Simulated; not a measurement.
# TmPd3Si, a composed functional: a self-consistent calculation at fixed positions

Program: an electronic-structure code (development build), plane waves with its own PAW datasets. The cell is a known structure type with other elements put in, then strained and with its atoms displaced. It was generated, and needn't be a real material.

## Input

Lengths are in Å, energies in eV and positions fractional. Keys for the starting density, mixing and convergence are left out.

```yaml
crystal:
  lattice:
    - [4.280787, -0.083081, -0.050645]
    - [-0.083081, 4.395438, 0.162299]
    - [-0.050645, 0.162299, 4.159684]
  atoms:
    - { symbol: Tm, position: [0.012823, 0.003539, 0.003291] }
    - { symbol: Pd, position: [0.00578, 0.50162, 0.500544] }
    - { symbol: Pd, position: [0.49215, 0.006732, 0.495876] }
    - { symbol: Pd, position: [0.507287, 0.517329, 0.986427] }
    - { symbol: Si, position: [0.493408, 0.512147, 0.524095] }
kpoints:
  mp_grid: { grid: [4, 4, 4], shift: [0.0, 0.5, 0.0] }
magnetization:
  spin_polarized: false
scf:
  occupations: { method: fermi_dirac }
  lower_state_search: "off"
hamiltonian:
  pseudopotentials: { kind: paw }
  xc: { exchange: pbe, correlation: pbe }
basis:
  ecutwfc: 420
```

## Result

- Free energy: -34466.2106 eV per cell, -6893.2421 eV per atom (its zero depends on the PAW datasets)
- Energy extrapolated to zero smearing: -34465.9760 eV per cell
- Valence electrons: 81
- k-points at the start of the run: 32
- Spin: not polarised

Electrons near each atom are the smooth valence density's integral over a sphere (radii in Å: Tm 1.40, Pd 1.40, Si 1.40). The spheres may overlap, only waves up to 11 Å⁻¹ are summed, and the values aren't ionic charges.

| Atom | Electrons |
|---|---|
| Tm 1 | 20.93 |
| Pd 2 | 17.78 |
| Pd 3 | 17.70 |
| Pd 4 | 17.91 |
| Si 5 | 6.06 |

Long-wave Fourier components of the smooth valence density, as its integral over the cell times exp(-iG·r), in electrons:

| h k l | d, Å | Re | Im |
|---|---|---|---|
| 0 1 0 | 4.383 | 2.06 | 0.87 |
| 1 0 0 | 4.278 | 2.01 | -2.18 |
| 0 0 1 | 4.150 | 2.08 | 0.86 |
| 0 1 1 | 3.134 | 5.29 | -0.71 |
| 1 -1 0 | 3.120 | 5.31 | -0.81 |
| 1 0 -1 | 3.012 | 5.28 | 1.52 |
| 1 1 0 | 3.006 | 4.99 | -3.00 |
| 1 0 1 | 2.947 | 5.05 | -0.86 |
| 0 1 -1 | 2.907 | 5.35 | 2.99 |
| 1 -1 -1 | 2.581 | 44.2 | -0.58 |
| 1 1 1 | 2.478 | 42.5 | -2.42 |
| 1 -1 1 | 2.414 | 41.3 | 1.19 |
| 1 1 -1 | 2.394 | 40.9 | -4.02 |
| 0 2 0 | 2.192 | 37.9 | -3.29 |

This state isn't known to be the ground state.
